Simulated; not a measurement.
# Ta2Cu2N4, r2SCAN with spin-orbit coupling: a self-consistent calculation at fixed positions

Program: an electronic-structure code (development build), plane waves with its own PAW datasets. The cell matches entry 4030363 of the Crystallography Open Database, at 1.040 times its volume per atom.

## Input

Lengths are in Å, energies in eV and positions fractional. Keys for the starting density, mixing and convergence are left out.

```yaml
crystal:
  lattice:
    - [1.588913, 2.752082, 0.0]
    - [-1.588913, 0.917364, 5.890195]
    - [3.177826, -1.834718, 5.890195]
  atoms:
    - { symbol: Ta, position: [0.0, 0.0, 0.5] }
    - { symbol: Ta, position: [0.5, 0.5, 0.0] }
    - { symbol: Cu, position: [0.0, 0.0, 0.0], spin: 1, spin_axis: [0.45792, -0.26438, 0.84877] }
    - { symbol: Cu, position: [0.5, 0.5, 0.5], spin: 1, spin_axis: [0.45792, -0.26438, 0.84877] }
    - { symbol: "N", position: [0.0, 0.238, 0.119] }
    - { symbol: "N", position: [0.5, 0.738, 0.619] }
    - { symbol: "N", position: [0.0, 0.762, 0.881] }
    - { symbol: "N", position: [0.5, 0.262, 0.381] }
kpoints:
  mp_grid: { grid: [6, 4, 4], shift: [0.0, 0.0, 0.0] }
magnetization:
  noncollinear: true
  spin_orbit: true
scf:
  occupations: { method: fermi_dirac }
hamiltonian:
  pseudopotentials: { kind: paw_fr }
  xc: r2scan
basis:
  ecutwfc: 500
```

## Result

- Free energy: -34642.0233 eV per cell, -4330.2529 eV per atom (its zero depends on the PAW datasets)
- Energy extrapolated to zero smearing: -34642.0231 eV per cell
- Valence electrons: 84
- k-points at the start of the run: 40
- Spin: spinor wavefunctions, with every site's spin moment under 0.01 μB

Electrons near each atom are the smooth valence density's integral over a sphere (radii in Å: Ta 1.40, Cu 1.40, N 1.02). The spheres may overlap, only waves up to 11 Å⁻¹ are summed, and the values aren't ionic charges.

| Atom | Electrons |
|---|---|
| Ta 1 | 11.93 |
| Ta 2 | 11.93 |
| Cu 3 | 18.36 |
| Cu 4 | 18.36 |
| N 5 | 5.19 |
| N 6 | 5.19 |
| N 7 | 5.19 |
| N 8 | 5.19 |

Long-wave Fourier components of the smooth valence density, as its integral over the cell times exp(-iG·r), in electrons:

| h k l | d, Å | Re | Im |
|---|---|---|---|
| 0 1 1 | 5.890 | 2.61 | 0.00 |
| 0 2 2 | 2.945 | 38.5 | 0.00 |
| 1 0 1 | 2.719 | 25.8 | 0.00 |
| 1 0 -1 | 2.719 | 25.8 | 0.00 |
| 0 1 -1 | 2.719 | 25.8 | 0.00 |
| 1 1 0 | 2.628 | 39.1 | 0.00 |
| 1 -1 0 | 2.628 | 39.1 | 0.00 |
| 0 0 2 | 2.628 | 39.1 | 0.00 |
| 1 1 2 | 2.336 | 24.1 | 0.00 |
| 1 -1 -2 | 2.336 | 24.1 | 0.00 |
| 0 2 0 | 2.336 | 24.1 | 0.00 |
| 1 2 1 | 2.171 | 8.01 | 0.00 |
| 1 -2 -1 | 2.171 | 8.01 | 0.00 |
| 0 1 3 | 2.171 | 8.01 | 0.00 |

This state isn't known to be the ground state.
